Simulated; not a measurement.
# CrCaF6, a composed functional: a self-consistent calculation at fixed positions

Program: an electronic-structure code (development build), plane waves with its own PAW datasets. The cell is a slab in vacuum. It was generated, and needn't be a real material.

## Input

Lengths are in Å, energies in eV and positions fractional. Keys for the starting density, mixing and convergence are left out.

```yaml
crystal:
  lattice:
    - [7.805399, 0.0, 0.0]
    - [0.039837, 5.37742, 0.0]
    - [0.0, 0.0, 19.23863431]
  atoms:
    - { symbol: Cr, position: [0.408052, 0.459803, 0.54620833] }
    - { symbol: Ca, position: [0.937101, 0.431864, 0.5449221] }
    - { symbol: F, position: [0.628292, 0.281754, 0.55782388] }
    - { symbol: F, position: [0.487323, 0.731172, 0.49783795] }
    - { symbol: F, position: [0.337132, 0.239333, 0.45223606] }
    - { symbol: F, position: [0.180001, 0.609251, 0.5581807] }
    - { symbol: F, position: [0.824399, 0.604028, 0.4418193] }
    - { symbol: F, position: [0.961041, 0.05691, 0.49107679] }
kpoints:
  mp_grid: { grid: [3, 4, 1], shift: [0.0, 0.0, 0.0] }
magnetization:
  spin_polarized: false
scf:
  occupations: { method: fermi_dirac }
  lower_state_search: "off"
hamiltonian:
  pseudopotentials: { kind: paw }
  xc: { exchange: r2scan, correlation: pbe }
efield:
  axis: 3
  dipole_correction: true
  amplitude: -0.01
basis:
  ecutwfc: 500
```

## Result

- Free energy: -10059.1634 eV per cell, -1257.3954 eV per atom (its zero depends on the PAW datasets)
- Energy extrapolated to zero smearing: -10058.9606 eV per cell
- Valence electrons: 66
- k-points at the start of the run: 7
- Spin: not polarised

Electrons near each atom are the smooth valence density's integral over a sphere (radii in Å: Cr 1.40, Ca 1.40, F 0.96). The spheres may overlap, only waves up to 11 Å⁻¹ are summed, and the values aren't ionic charges.

| Atom | Electrons |
|---|---|
| Cr 1 | 13.24 |
| Ca 2 | 8.39 |
| F 3 | 6.68 |
| F 4 | 6.62 |
| F 5 | 6.52 |
| F 6 | 6.75 |
| F 7 | 6.52 |
| F 8 | 6.61 |

Long-wave Fourier components of the smooth valence density, as its integral over the cell times exp(-iG·r), in electrons:

| h k l | d, Å | Re | Im |
|---|---|---|---|
| 0 0 1 | 19.239 | -62.8 | 6.15 |
| 0 0 2 | 9.619 | 53.7 | -11.3 |
| 1 0 0 | 7.805 | -5.07 | -3.38 |
| 1 0 1 | 7.233 | 6.92 | 1.39 |
| 1 0 -1 | 7.233 | 2.76 | 5.12 |
| 0 0 3 | 6.413 | -40.3 | 14.6 |
| 1 0 2 | 6.061 | -7.95 | 0.54 |
| 1 0 -2 | 6.061 | -0.43 | -6.31 |
| 0 1 0 | 5.377 | -23.9 | -6.76 |
| 0 1 1 | 5.179 | 24.1 | 0.30 |
| 0 1 -1 | 5.179 | 20.3 | 12.2 |
| 1 0 3 | 4.955 | 7.99 | -2.14 |
| 1 0 -3 | 4.955 | -1.54 | 6.77 |
| 0 0 4 | 4.810 | 25.1 | -15.7 |

This state isn't known to be the ground state.
